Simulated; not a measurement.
# NiPd, PBE: a self-consistent calculation at fixed positions

Program: an electronic-structure code (development build), plane waves with its own PAW datasets. The system is an isolated atom, molecule or cluster in a periodic box.

## Input

Lengths are in Å, energies in eV and positions fractional. Keys for the starting density, mixing and convergence are left out.

```yaml
crystal:
  lattice:
    - [10.30295, 0.0, 0.0]
    - [0.0, 7.68579, 0.0]
    - [0.0, 0.0, 8.135337]
  atoms:
    - { symbol: Ni, position: [0.152242, 0.645754, 0.021018] }
    - { symbol: Pd, position: [0.8655, 0.613377, 0.946122] }
kpoints:
  mp_grid: { grid: [1, 1, 1], shift: [0.0, 0.0, 0.0] }
magnetization:
  spin_polarized: false
scf:
  occupations: { method: fermi_dirac }
  lower_state_search: "off"
hamiltonian:
  pseudopotentials: { kind: paw }
  xc: pbe
basis:
  ecutwfc: 420
```

## Result

- Free energy: -12805.1214 eV per cell, -6402.5607 eV per atom (its zero depends on the PAW datasets)
- Energy extrapolated to zero smearing: -12804.8486 eV per cell
- Valence electrons: 36
- k-points at the start of the run: 1
- Spin: not polarised

Electrons near each atom are the smooth valence density's integral over a sphere (radii in Å: Ni 1.38, Pd 1.40). The spheres may overlap, only waves up to 11 Å⁻¹ are summed, and the values aren't ionic charges.

| Atom | Electrons |
|---|---|
| Ni 1 | 16.81 |
| Pd 2 | 16.87 |

Long-wave Fourier components of the smooth valence density, as its integral over the cell times exp(-iG·r), in electrons:

| h k l | d, Å | Re | Im |
|---|---|---|---|
| 1 0 0 | 10.303 | 21.7 | -1.37 |
| 0 0 1 | 8.135 | 32.9 | 3.33 |
| 0 1 0 | 7.686 | -23.0 | 24.4 |
| 1 0 1 | 6.385 | 14.0 | 0.21 |
| 1 0 -1 | 6.385 | 25.5 | -4.41 |
| 1 1 0 | 6.160 | -11.1 | 13.8 |
| 1 -1 0 | 6.160 | -16.9 | -15.5 |
| 0 1 1 | 5.587 | -22.8 | 19.9 |
| 0 1 -1 | 5.587 | -19.4 | 25.2 |
| 2 0 0 | 5.152 | -6.98 | 0.04 |
| 1 1 1 | 4.911 | -6.90 | 7.69 |
| 1 1 -1 | 4.911 | -12.2 | 18.8 |
| 1 -1 1 | 4.911 | -10.9 | -11.7 |
| 1 -1 -1 | 4.911 | -21.1 | -15.7 |

This state isn't known to be the ground state.
